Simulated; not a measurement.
# P8K6, LDA: a self-consistent calculation at fixed positions

Program: an electronic-structure code (development build), plane waves with its own PAW datasets. The cell is a known structure type with other elements put in, then strained and with its atoms displaced. It was generated, and needn't be a real material.

## Input

Lengths are in Å, energies in eV and positions fractional. Keys for the starting density, mixing and convergence are left out.

```yaml
crystal:
  lattice:
    - [-4.493328, 4.485847, 4.493621]
    - [4.491792, -4.476378, 4.482615]
    - [4.508223, 4.491273, -4.484151]
  atoms:
    - { symbol: P, position: [0.15714, 0.147935, 0.186449] }
    - { symbol: P, position: [0.823752, 0.493879, 0.983169] }
    - { symbol: P, position: [0.497228, 0.004387, 0.332103] }
    - { symbol: P, position: [0.995031, 0.820319, 0.481166] }
    - { symbol: P, position: [0.31162, 0.473062, 0.984912] }
    - { symbol: P, position: [0.672993, 0.664623, 0.665335] }
    - { symbol: P, position: [0.99182, 0.330486, 0.495374] }
    - { symbol: P, position: [0.493877, 0.975969, 0.832147] }
    - { symbol: K, position: [0.26006, 0.615715, 0.363339] }
    - { symbol: K, position: [0.36115, 0.237815, 0.630726] }
    - { symbol: K, position: [0.764814, 0.870446, 0.14627] }
    - { symbol: K, position: [0.117461, 0.726124, 0.845783] }
    - { symbol: K, position: [0.618233, 0.361903, 0.23511] }
    - { symbol: K, position: [0.878283, 0.130755, 0.74814] }
kpoints:
  mp_grid: { grid: [3, 3, 3], shift: [0.5, 0.5, 0.5] }
magnetization:
  spin_polarized: false
scf:
  occupations: { method: methfessel_paxton, width: 0.273 }
  lower_state_search: "off"
hamiltonian:
  pseudopotentials: { kind: paw }
  xc: lda
basis:
  ecutwfc: 420
```

## Result

- Free energy: -14775.8793 eV per cell, -1055.4199 eV per atom (its zero depends on the PAW datasets)
- Energy extrapolated to zero smearing: -14775.8778 eV per cell
- Valence electrons: 94
- k-points at the start of the run: 14
- Spin: not polarised

Electrons near each atom are the smooth valence density's integral over a sphere (radii in Å: P 1.39, K 1.40). The spheres may overlap, only waves up to 11 Å⁻¹ are summed, and the values aren't ionic charges.

| Atom | Electrons |
|---|---|
| P 1 | 3.94 |
| P 2 | 3.94 |
| P 3 | 3.93 |
| P 4 | 3.97 |
| P 5 | 3.99 |
| P 6 | 3.92 |
| P 7 | 3.97 |
| P 8 | 3.94 |
| K 9 | 7.94 |
| K 10 | 7.96 |
| K 11 | 7.97 |
| K 12 | 7.96 |
| K 13 | 7.94 |
| K 14 | 7.95 |

Long-wave Fourier components of the smooth valence density, as its integral over the cell times exp(-iG·r), in electrons:

| h k l | d, Å | Re | Im |
|---|---|---|---|
| 0 0 1 | 6.366 | -1.08 | 0.05 |
| 1 0 -1 | 6.357 | -1.81 | -0.30 |
| 0 1 0 | 6.354 | -0.63 | -0.83 |
| 1 0 0 | 6.354 | 1.47 | -0.39 |
| 1 -1 0 | 6.345 | 0.33 | 0.12 |
| 0 1 -1 | 6.341 | -1.68 | 0.68 |
| 1 -1 -1 | 4.500 | -0.44 | 1.48 |
| 1 -1 1 | 4.489 | -0.15 | -2.51 |
| 1 1 -1 | 4.488 | -1.20 | 2.14 |
| 0 1 1 | 3.676 | 2.51 | 9.38 |
| 1 0 -2 | 3.674 | -6.20 | -10.8 |
| 1 0 1 | 3.673 | 4.44 | 13.1 |
| 1 1 0 | 3.670 | 2.92 | 12.9 |
| 2 -1 -1 | 3.669 | -3.07 | 16.3 |

This state isn't known to be the ground state.
